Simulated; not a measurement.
# Os2Ga4, a composed functional: a self-consistent calculation at fixed positions

Program: an electronic-structure code (development build), plane waves with its own PAW datasets. The cell is strained, with displaced atoms. It was generated, and needn't be a real material.

## Input

Lengths are in Å, energies in eV and positions fractional. Keys for the starting density, mixing and convergence are left out.

```yaml
crystal:
  lattice:
    - [0.083314, 4.80761, 0.007273]
    - [-0.03579, -2.397095, 4.59083]
    - [4.018267, 2.476239, 0.009165]
  atoms:
    - { symbol: Os, position: [0.007121, 0.980089, 0.997135] }
    - { symbol: Os, position: [0.26589, 0.51453, 0.492287] }
    - { symbol: Ga, position: [0.658483, 0.996487, 0.652278] }
    - { symbol: Ga, position: [0.319123, 0.010423, 0.345907] }
    - { symbol: Ga, position: [0.606298, 0.530913, 0.843569] }
    - { symbol: Ga, position: [0.902482, 0.494205, 0.160654] }
kpoints:
  mp_grid: { grid: [5, 4, 5], shift: [0.0, 0.0, 0.0] }
magnetization:
  spin_polarized: false
scf:
  occupations: { method: cold, width: 0.1459 }
  lower_state_search: "off"
hamiltonian:
  pseudopotentials: { kind: paw }
  xc:
    exchange: { pbe: { weight: 1.0, kappa: 0.821, mu: 0.2279 } }
    correlation: pbe
basis:
  ecutwfc: 420
```

## Result

- Free energy: -37943.7218 eV per cell, -6323.9536 eV per atom (its zero depends on the PAW datasets)
- Energy extrapolated to zero smearing: -37943.7216 eV per cell
- Valence electrons: 84
- k-points at the start of the run: 51
- Spin: not polarised

Electrons near each atom are the smooth valence density's integral over a sphere (radii in Å: Os 1.40, Ga 1.40). The spheres may overlap, only waves up to 11 Å⁻¹ are summed, and the values aren't ionic charges.

| Atom | Electrons |
|---|---|
| Os 1 | 14.95 |
| Os 2 | 14.95 |
| Ga 3 | 12.40 |
| Ga 4 | 12.38 |
| Ga 5 | 12.42 |
| Ga 6 | 12.38 |

Long-wave Fourier components of the smooth valence density, as its integral over the cell times exp(-iG·r), in electrons:

| h k l | d, Å | Re | Im |
|---|---|---|---|
| 0 1 0 | 4.594 | 0.14 | 3.94 |
| 0 0 1 | 3.975 | -0.56 | -0.57 |
| 1 0 1 | 3.809 | 2.49 | 3.08 |
| 1 -1 1 | 3.798 | 1.38 | -4.57 |
| 1 0 0 | 3.707 | 0.46 | -0.05 |
| 1 -1 0 | 3.704 | 2.49 | -1.83 |
| 0 1 1 | 3.010 | -4.36 | 2.19 |
| 0 1 -1 | 3.002 | 0.36 | 0.51 |
| 1 1 1 | 2.475 | 0.14 | -2.99 |
| 1 -2 1 | 2.466 | -1.30 | -4.75 |
| 1 1 0 | 2.444 | -1.09 | -3.80 |
| 1 -2 0 | 2.442 | 0.08 | -3.57 |
| 2 -1 1 | 2.403 | -0.11 | 1.58 |
| 0 2 0 | 2.297 | 42.6 | -2.58 |

This state isn't known to be the ground state.
